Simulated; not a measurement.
# Al2TlSe4, a composed functional: a self-consistent calculation at fixed positions

Program: an electronic-structure code (development build), plane waves with its own PAW datasets. The cell is a known structure type with other elements put in, then strained and with its atoms displaced. It was generated, and needn't be a real material.

## Input

Lengths are in Å, energies in eV and positions fractional. Keys for the starting density, mixing and convergence are left out.

```yaml
crystal:
  lattice:
    - [0.035634, 5.82056, 0.02592]
    - [5.674348, 0.035634, -0.032636]
    - [2.885695, 2.903712, -5.383657]
  atoms:
    - { symbol: Al, position: [0.715883, 0.236935, 0.512606] }
    - { symbol: Tl, position: [0.993006, 0.020747, 0.99537] }
    - { symbol: Se, position: [0.420131, 0.401662, 0.702063] }
    - { symbol: Se, position: [0.587728, 0.120922, 0.27376] }
    - { symbol: Se, position: [0.87688, 0.874334, 0.725309] }
    - { symbol: Se, position: [0.132068, 0.601873, 0.274202] }
    - { symbol: Al, position: [0.48353, 0.492179, 0.006722] }
kpoints:
  mp_grid: { grid: [4, 4, 4], shift: [0.5, 0.0, 0.5] }
magnetization:
  spin_polarized: false
scf:
  occupations: { method: fermi_dirac, width: 0.0154 }
  lower_state_search: "off"
hamiltonian:
  pseudopotentials: { kind: paw }
  xc:
    exchange: { pbe: { weight: 1.0, kappa: 0.808, mu: 0.146 } }
    correlation: { pbe: { weight: 1.0, beta: 0.0322 } }
basis:
  ecutwfc: 420
```

## Result

- Free energy: -34182.1169 eV per cell, -4883.1596 eV per atom (its zero depends on the PAW datasets)
- Energy extrapolated to zero smearing: -34182.1146 eV per cell
- Valence electrons: 83
- k-points at the start of the run: 32
- Spin: not polarised

Electrons near each atom are the smooth valence density's integral over a sphere (radii in Å: Al 1.40, Tl 1.40, Se 1.40). The spheres may overlap, only waves up to 11 Å⁻¹ are summed, and the values aren't ionic charges.

| Atom | Electrons |
|---|---|
| Al 1 | 2.49 |
| Tl 2 | 11.48 |
| Se 3 | 15.27 |
| Se 4 | 15.22 |
| Se 5 | 15.13 |
| Se 6 | 15.11 |
| Al 7 | 2.18 |

Long-wave Fourier components of the smooth valence density, as its integral over the cell times exp(-iG·r), in electrons:

| h k l | d, Å | Re | Im |
|---|---|---|---|
| 0 0 1 | 5.380 | -0.22 | -0.13 |
| 1 0 0 | 5.139 | 3.53 | 1.88 |
| 1 0 1 | 5.100 | 4.98 | 0.66 |
| 0 1 1 | 5.043 | 7.20 | 1.49 |
| 0 1 0 | 4.995 | 5.93 | -2.35 |
| 1 1 1 | 4.088 | 9.07 | 0.12 |
| 1 -1 0 | 4.038 | 9.12 | -0.48 |
| 1 1 2 | 3.258 | 11.2 | -45.3 |
| 1 -1 -1 | 3.252 | 5.57 | -42.8 |
| 1 1 0 | 3.252 | 9.71 | 44.0 |
| 1 -1 1 | 3.207 | 7.89 | 46.1 |
| 1 0 -1 | 3.066 | 13.6 | -0.08 |
| 0 1 2 | 3.048 | 6.37 | 0.43 |
| 1 0 2 | 3.041 | 8.95 | 2.90 |

This state isn't known to be the ground state.
